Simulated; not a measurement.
# Ca4H4Br4, LDA: a self-consistent calculation at fixed positions

Program: an electronic-structure code (development build), plane waves with its own PAW datasets. The cell is strained, with displaced atoms. It was generated, and needn't be a real material.

## Input

Lengths are in Å, energies in eV and positions fractional. Keys for the starting density, mixing and convergence are left out.

```yaml
crystal:
  lattice:
    - [7.578382, -0.017578, 0.003223]
    - [-0.008789, 3.777752, -0.002269]
    - [0.003304, -0.004654, 7.745609]
  atoms:
    - { symbol: Ca, position: [0.998614, 0.454641, 0.118857] }
    - { symbol: Ca, position: [0.51583, 0.480545, 0.151019] }
    - { symbol: Ca, position: [0.239667, 0.96285, 0.849767] }
    - { symbol: Ca, position: [0.759985, 0.023478, 0.849207] }
    - { symbol: H, position: [0.00481, 0.006963, 0.004994] }
    - { symbol: H, position: [0.494096, 0.94087, 0.000998] }
    - { symbol: H, position: [0.23823, 0.49456, 0.984183] }
    - { symbol: H, position: [0.721495, 0.533602, 0.009328] }
    - { symbol: Br, position: [0.014336, 0.534433, 0.668145] }
    - { symbol: Br, position: [0.483912, 0.463455, 0.648592] }
    - { symbol: Br, position: [0.266212, 0.008717, 0.361184] }
    - { symbol: Br, position: [0.778787, 0.094019, 0.321429] }
kpoints:
  mp_grid: { grid: [3, 5, 3], shift: [0.5, 0.0, 0.0] }
magnetization:
  spin_polarized: false
scf:
  occupations: { method: fermi_dirac, width: 0.0185 }
  lower_state_search: "off"
hamiltonian:
  pseudopotentials: { kind: paw }
  xc: lda
basis:
  ecutwfc: 420
```

## Result

- Free energy: -17943.5203 eV per cell, -1495.2934 eV per atom (its zero depends on the PAW datasets)
- Energy extrapolated to zero smearing: -17943.5203 eV per cell
- Valence electrons: 72
- k-points at the start of the run: 23
- Spin: not polarised

Electrons near each atom are the smooth valence density's integral over a sphere (radii in Å: Ca 1.40, H 0.66, Br 1.40). The spheres may overlap, only waves up to 11 Å⁻¹ are summed, and the values aren't ionic charges.

| Atom | Electrons |
|---|---|
| Ca 1 | 8.64 |
| Ca 2 | 8.56 |
| Ca 3 | 8.59 |
| Ca 4 | 8.47 |
| H 5 | 0.71 |
| H 6 | 0.66 |
| H 7 | 0.68 |
| H 8 | 0.69 |
| Br 9 | 6.11 |
| Br 10 | 6.07 |
| Br 11 | 6.05 |
| Br 12 | 6.13 |

Long-wave Fourier components of the smooth valence density, as its integral over the cell times exp(-iG·r), in electrons:

| h k l | d, Å | Re | Im |
|---|---|---|---|
| 0 0 1 | 7.746 | 12.6 | 1.16 |
| 1 0 0 | 7.578 | 1.50 | -0.44 |
| 1 0 1 | 5.419 | 4.58 | 3.83 |
| 1 0 -1 | 5.415 | -0.13 | 0.42 |
| 0 0 2 | 3.873 | -9.00 | -0.44 |
| 2 0 0 | 3.789 | 0.25 | 0.69 |
| 0 1 0 | 3.778 | -0.49 | -4.24 |
| 1 0 2 | 3.450 | 2.16 | -0.62 |
| 1 0 -2 | 3.447 | -0.13 | -2.51 |
| 2 0 1 | 3.405 | 1.66 | -9.72 |
| 2 0 -1 | 3.403 | 0.04 | 5.36 |
| 0 1 -1 | 3.397 | 3.53 | -7.45 |
| 0 1 1 | 3.394 | -4.89 | 7.62 |
| 1 -1 0 | 3.387 | -2.74 | -0.50 |

This state isn't known to be the ground state.
